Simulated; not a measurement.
# Na6N4P2Te2, r2SCAN: a self-consistent calculation at fixed positions

Program: an electronic-structure code (development build), plane waves with its own PAW datasets. The cell is a stack of two films. It was generated, and needn't be a real material.

## Input

Lengths are in Å, energies in eV and positions fractional. Keys for the starting density, mixing and convergence are left out.

```yaml
crystal:
  lattice:
    - [5.151368, 0.011552, -0.003158]
    - [-2.575709, -4.42846, 0.039588]
    - [-0.008225, -0.114179, 13.43323]
  atoms:
    - { symbol: Na, position: [0.472075, 0.199571, 0.258279] }
    - { symbol: Na, position: [0.121634, 0.503255, 0.189941] }
    - { symbol: "N", position: [0.943473, 0.003501, 0.210316] }
    - { symbol: "N", position: [0.113244, 0.091907, 0.033994] }
    - { symbol: "N", position: [0.51045, 0.893817, 0.071564] }
    - { symbol: "N", position: [0.694737, 0.494897, 0.106527] }
    - { symbol: P, position: [0.783633, 0.840973, 0.113033] }
    - { symbol: P, position: [0.455428, 0.200596, 0.039992] }
    - { symbol: Te, position: [0.723037, 0.109337, 0.481642] }
    - { symbol: Te, position: [0.393687, 0.436849, 0.808785] }
    - { symbol: Na, position: [0.40576, 0.439909, 0.558734] }
    - { symbol: Na, position: [0.090291, 0.812274, 0.90606] }
    - { symbol: Na, position: [0.076878, 0.773189, 0.383333] }
    - { symbol: Na, position: [0.739407, 0.129305, 0.73006] }
kpoints:
  mp_grid: { grid: [4, 4, 2], shift: [0.5, 0.5, 0.0] }
magnetization:
  spin_polarized: false
scf:
  occupations: { method: gaussian, width: 0.1698 }
  lower_state_search: "off"
hamiltonian:
  pseudopotentials: { kind: paw }
  xc: r2scan
basis:
  ecutwfc: 500
```

## Result

- Free energy: -25985.8041 eV per cell, -1856.1289 eV per atom (its zero depends on the PAW datasets)
- Energy extrapolated to zero smearing: -25985.8038 eV per cell
- Valence electrons: 116
- k-points at the start of the run: 16
- Spin: not polarised

Electrons near each atom are the smooth valence density's integral over a sphere (radii in Å: Na 1.40, N 1.02, P 1.39, Te 1.40). The spheres may overlap, only waves up to 11 Å⁻¹ are summed, and the values aren't ionic charges.

| Atom | Electrons |
|---|---|
| Na 1 | 8.29 |
| Na 2 | 8.37 |
| N 3 | 5.06 |
| N 4 | 5.21 |
| N 5 | 5.12 |
| N 6 | 5.33 |
| P 7 | 7.51 |
| P 8 | 6.50 |
| Te 9 | 14.16 |
| Te 10 | 14.14 |
| Na 11 | 8.22 |
| Na 12 | 8.36 |
| Na 13 | 8.22 |
| Na 14 | 8.22 |

Long-wave Fourier components of the smooth valence density, as its integral over the cell times exp(-iG·r), in electrons:

| h k l | d, Å | Re | Im |
|---|---|---|---|
| 0 0 1 | 13.432 | 6.96 | -8.54 |
| 0 0 2 | 6.716 | -0.52 | -1.96 |
| 0 0 3 | 4.477 | -26.1 | -10.1 |
| 1 -1 0 | 4.456 | 2.84 | -0.99 |
| 1 0 0 | 4.447 | -7.96 | -1.16 |
| 0 1 0 | 4.422 | 4.83 | -13.8 |
| 1 -1 -1 | 4.241 | 21.6 | -20.0 |
| 1 0 1 | 4.231 | 5.69 | -23.7 |
| 0 1 1 | 4.222 | 2.60 | 0.55 |
| 1 -1 1 | 4.217 | 0.57 | 0.02 |
| 1 0 -1 | 4.212 | 2.90 | -0.40 |
| 0 1 -1 | 4.179 | -7.87 | 17.4 |
| 1 -1 -2 | 3.729 | -17.0 | 1.27 |
| 0 1 2 | 3.723 | 2.43 | 11.0 |

This state isn't known to be the ground state.
